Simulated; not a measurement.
# CoO3Bi, r2SCAN +U: a self-consistent calculation at fixed positions

Program: an electronic-structure code (development build), plane waves with its own PAW datasets. The cell is a known structure type with other elements put in, at an estimated volume. It was generated, and needn't be a real material.

## Input

Lengths are in Å, energies in eV and positions fractional. Keys for the starting density, mixing and convergence are left out.

```yaml
crystal:
  lattice:
    - [3.97724685, 0.0, 0.0]
    - [0.0, 3.97724685, 0.0]
    - [0.0, 0.0, 3.97724685]
  atoms:
    - { symbol: Co, position: [0.0, 0.0, 0.0], spin: 4.0 }
    - { symbol: O, position: [0.5, 0.0, 0.0] }
    - { symbol: O, position: [0.0, 0.5, 0.0] }
    - { symbol: O, position: [0.0, 0.0, 0.5] }
    - { symbol: Bi, position: [0.5, 0.5, 0.5] }
kpoints:
  mp_grid: { grid: [5, 5, 5], shift: [0.0, 0.0, 0.0] }
magnetization:
  spin_polarized: true
scf:
  occupations: { method: gaussian, width: 0.0104 }
hamiltonian:
  pseudopotentials: { kind: paw }
  xc: r2scan
  hubbard:
    projectors: all-electron-ortho-atomic
    sites: [{ species: Co, l: d, u_eff: 5.8 }]
basis:
  ecutwfc: 500
```

## Result

- Free energy: -19243.3723 eV per cell, -3848.6745 eV per atom (its zero depends on the PAW datasets)
- Energy extrapolated to zero smearing: -19243.3722 eV per cell
- Valence electrons: 50
- k-points at the start of the run: 63 (the crystal's symmetry wasn't imposed)
- Spin: collinear
- Total spin moment of the cell: about 2.0 μB

Electrons near each atom are the smooth valence density's integral over a sphere (radii in Å: Co 1.39, O 0.95, Bi 1.40). The spheres may overlap, only waves up to 11 Å⁻¹ are summed, and the values aren't ionic charges. The spin moments are the program's own, from other spheres that don't overlap.

| Atom | Electrons | Spin moment, μB |
|---|---|---|
| Co 1 | 16.96 | 2.29 |
| O 2 | 5.63 | -0.16 |
| O 3 | 5.63 | -0.16 |
| O 4 | 5.63 | -0.16 |
| Bi 5 | 12.27 | 0.01 |

Eigenvalues of the Hubbard occupation matrices (spin up; spin down):

- Co 1 3d: 0.88 0.88 1.00 1.00 1.00; 0.05 0.14 0.14 1.00 1.00

Long-wave Fourier components of the smooth valence density, as the integral over the cell of the density times exp(-iG·r), in electrons:

| h k l | d, Å | Re | Im |
|---|---|---|---|
| 0 0 1 | 3.977 | 9.19 | 0.00 |
| 0 1 0 | 3.977 | 9.19 | 0.00 |
| 1 0 0 | 3.977 | 9.19 | 0.00 |
| 0 1 1 | 2.812 | 14.9 | 0.00 |
| 0 1 -1 | 2.812 | 14.9 | 0.00 |
| 1 0 1 | 2.812 | 14.9 | 0.00 |
| 1 0 -1 | 2.812 | 14.9 | 0.00 |
| 1 1 0 | 2.812 | 14.9 | 0.00 |
| 1 -1 0 | 2.812 | 14.9 | 0.00 |
| 1 1 1 | 2.296 | -5.71 | 0.00 |
| 1 1 -1 | 2.296 | -5.74 | 0.00 |
| 1 -1 1 | 2.296 | -5.74 | 0.00 |
| 1 -1 -1 | 2.296 | -5.74 | 0.00 |
| 0 0 2 | 1.989 | 22.8 | 0.00 |

This state isn't known to be the ground state.
